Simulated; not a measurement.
# Ba3V2O8, PBE: a self-consistent calculation at fixed positions

Program: an electronic-structure code (development build), plane waves with its own PAW datasets. The cell is strained, with displaced atoms. It was generated, and needn't be a real material.

## Input

Lengths are in Å, energies in eV and positions fractional. Keys for the starting density, mixing and convergence are left out.

```yaml
crystal:
  lattice:
    - [2.78476573, 1.63731883, 7.09187493]
    - [-3.04801203, 1.71054825, 7.18188323]
    - [-0.0682046, -3.41936576, 7.15369389]
  atoms:
    - { symbol: Ba, position: [0.984642, 0.99864541, 0.02604191] }
    - { symbol: Ba, position: [0.79753689, 0.8079082, 0.79730714] }
    - { symbol: Ba, position: [0.18977984, 0.21465582, 0.21101577] }
    - { symbol: V, position: [0.57847948, 0.58973515, 0.61915103] }
    - { symbol: V, position: [0.41322697, 0.42056414, 0.39244262] }
    - { symbol: O, position: [0.68716114, 0.65957056, 0.6560742] }
    - { symbol: O, position: [0.32866392, 0.31375877, 0.33926909] }
    - { symbol: O, position: [0.73011055, 0.27536562, 0.71009873] }
    - { symbol: O, position: [0.71347682, 0.72562335, 0.28501678] }
    - { symbol: O, position: [0.26718999, 0.72252339, 0.71537372] }
    - { symbol: O, position: [0.29459758, 0.71619733, 0.29600908] }
    - { symbol: O, position: [0.76468426, 0.26755779, 0.26375682] }
    - { symbol: O, position: [0.26423954, 0.27960616, 0.74298665] }
kpoints:
  mp_grid: { grid: [4, 4, 4], shift: [0.5, 0.5, 0.0] }
magnetization:
  spin_polarized: false
scf:
  occupations: { method: fermi_dirac }
  lower_state_search: "off"
hamiltonian:
  pseudopotentials: { kind: paw }
  xc: pbe
basis:
  ecutwfc: 420
```

## Result

- Free energy: -28226.7228 eV per cell, -2171.2864 eV per atom (its zero depends on the PAW datasets)
- Energy extrapolated to zero smearing: -28226.7228 eV per cell
- Valence electrons: 104
- k-points at the start of the run: 32
- Spin: not polarised

Electrons near each atom are the smooth valence density's integral over a sphere (radii in Å: Ba 1.40, V 1.40, O 0.95). The spheres may overlap, only waves up to 11 Å⁻¹ are summed, and the values aren't ionic charges.

| Atom | Electrons |
|---|---|
| Ba 1 | 7.35 |
| Ba 2 | 7.32 |
| Ba 3 | 7.35 |
| V 4 | 17.17 |
| V 5 | 15.64 |
| O 6 | 5.88 |
| O 7 | 5.65 |
| O 8 | 5.85 |
| O 9 | 5.77 |
| O 10 | 5.95 |
| O 11 | 5.97 |
| O 12 | 5.74 |
| O 13 | 5.68 |

Long-wave Fourier components of the smooth valence density, as its integral over the cell times exp(-iG·r), in electrons:

| h k l | d, Å | Re | Im |
|---|---|---|---|
| 1 1 1 | 7.140 | 2.82 | 1.05 |
| 0 1 0 | 5.002 | -18.8 | -0.24 |
| 0 0 1 | 4.962 | -18.4 | -0.53 |
| 1 0 0 | 4.842 | -16.6 | 0.68 |
| 0 1 1 | 4.588 | 8.50 | -2.99 |
| 1 1 0 | 4.586 | 11.2 | -1.23 |
| 1 0 1 | 4.574 | 9.48 | -0.08 |
| 1 2 1 | 3.743 | -16.9 | -0.51 |
| 1 1 2 | 3.703 | -18.9 | -1.59 |
| 2 1 1 | 3.603 | -16.7 | 0.26 |
| 2 2 2 | 3.570 | -26.3 | 3.45 |
| 1 2 2 | 3.304 | 23.4 | -3.66 |
| 2 2 1 | 3.267 | 20.1 | -1.07 |
| 2 1 2 | 3.247 | 23.6 | -2.66 |

This state isn't known to be the ground state.
